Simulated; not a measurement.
# Ho2As2, PBE +U with spin-orbit coupling: a self-consistent calculation at fixed positions

Program: an electronic-structure code (development build), plane waves with its own PAW datasets. The cell is a known structure type with other elements put in, at an estimated volume. It was generated, and needn't be a real material.

## Input

Lengths are in Å, energies in eV and positions fractional. Keys for the starting density, mixing and convergence are left out.

```yaml
crystal:
  lattice:
    - [2.883269, 5.766538, 2.883269]
    - [2.883269, 0.0, 2.883269]
    - [-2.883269, 0.0, 2.883269]
  atoms:
    - { symbol: Ho, position: [0.0, 0.0, 0.0], spin: 4, spin_axis: [-0.70711, 0.0, 0.70711] }
    - { symbol: Ho, position: [0.5, 0.0, 0.5], spin: 4, spin_axis: [-0.70711, 0.0, 0.70711] }
    - { symbol: As, position: [0.0, 0.5, 0.5] }
    - { symbol: As, position: [0.5, 0.5, 0.0] }
kpoints:
  mp_grid: { grid: [3, 5, 5], shift: [0.5, 0.0, 0.0] }
magnetization:
  noncollinear: true
  spin_orbit: true
scf:
  occupations: { method: fermi_dirac, width: 0.0225 }
hamiltonian:
  pseudopotentials: { kind: paw_fr }
  xc: pbe
  hubbard:
    projectors: all-electron-ortho-atomic
    sites: [{ species: Ho, l: f, u_eff: 5.84 }]
basis:
  ecutwfc: 420
```

## Result

- Free energy: -32382.1628 eV per cell, -8095.5407 eV per atom (its zero depends on the PAW datasets)
- Energy extrapolated to zero smearing: -32382.1626 eV per cell
- Valence electrons: 72
- k-points at the start of the run: 75 (the crystal's symmetry wasn't imposed)
- Spin: spinor wavefunctions
- Total spin moment of the cell: about (-5.2, 0.0, 5.2) μB

Electrons near each atom are the smooth valence density's integral over a sphere (radii in Å: Ho 1.40, As 1.40). The spheres may overlap, only waves up to 11 Å⁻¹ are summed, and the values aren't ionic charges. The spin moments are the program's own, under a smooth weight round each atom that overlaps its neighbours', so an atom can show some of a neighbour's spin and they needn't add up to the total.

| Atom | Electrons | Spin moment (x, y, z), μB |
|---|---|---|
| Ho 1 | 18.74 | -3.00, 0.07, 2.08 |
| Ho 2 | 18.74 | -2.08, -0.07, 3.00 |
| As 3 | 14.27 | 0.02, 0.00, -0.02 |
| As 4 | 14.27 | 0.02, 0.00, -0.02 |

Eigenvalues of the Hubbard occupation matrices (spin and orbital together):

- Ho 1 4f: 0.00 0.01 0.01 0.01 1.00 1.00 1.00 1.00 1.00 1.00 1.00 1.00 1.00 1.00
- Ho 2 4f: 0.00 0.01 0.01 0.01 1.00 1.00 1.00 1.00 1.00 1.00 1.00 1.00 1.00 1.00

Long-wave Fourier components of the smooth valence density, as its integral over the cell times exp(-iG·r), in electrons:

| h k l | d, Å | Re | Im |
|---|---|---|---|
| 0 1 0 | 3.329 | 6.95 | 0.00 |
| 1 0 1 | 3.329 | 6.96 | 0.00 |
| 1 0 -1 | 3.329 | 6.96 | 0.00 |
| 2 1 0 | 3.329 | 6.95 | 0.00 |
| 1 1 1 | 2.883 | 45.7 | 0.00 |
| 1 1 -1 | 2.883 | 45.7 | 0.00 |
| 2 0 0 | 2.883 | 45.7 | 0.00 |
| 0 0 2 | 2.039 | 33.4 | 0.00 |
| 1 -1 1 | 2.039 | 33.4 | 0.00 |
| 1 -1 -1 | 2.039 | 33.4 | 0.00 |
| 3 1 1 | 2.039 | 33.4 | 0.00 |
| 2 2 0 | 2.039 | 33.4 | 0.00 |
| 3 1 -1 | 2.039 | 33.4 | 0.00 |
| 0 1 2 | 1.739 | 3.23 | 0.00 |

This state isn't known to be the ground state. An open f shell has many self-consistent states, and a run often ends in a higher one.
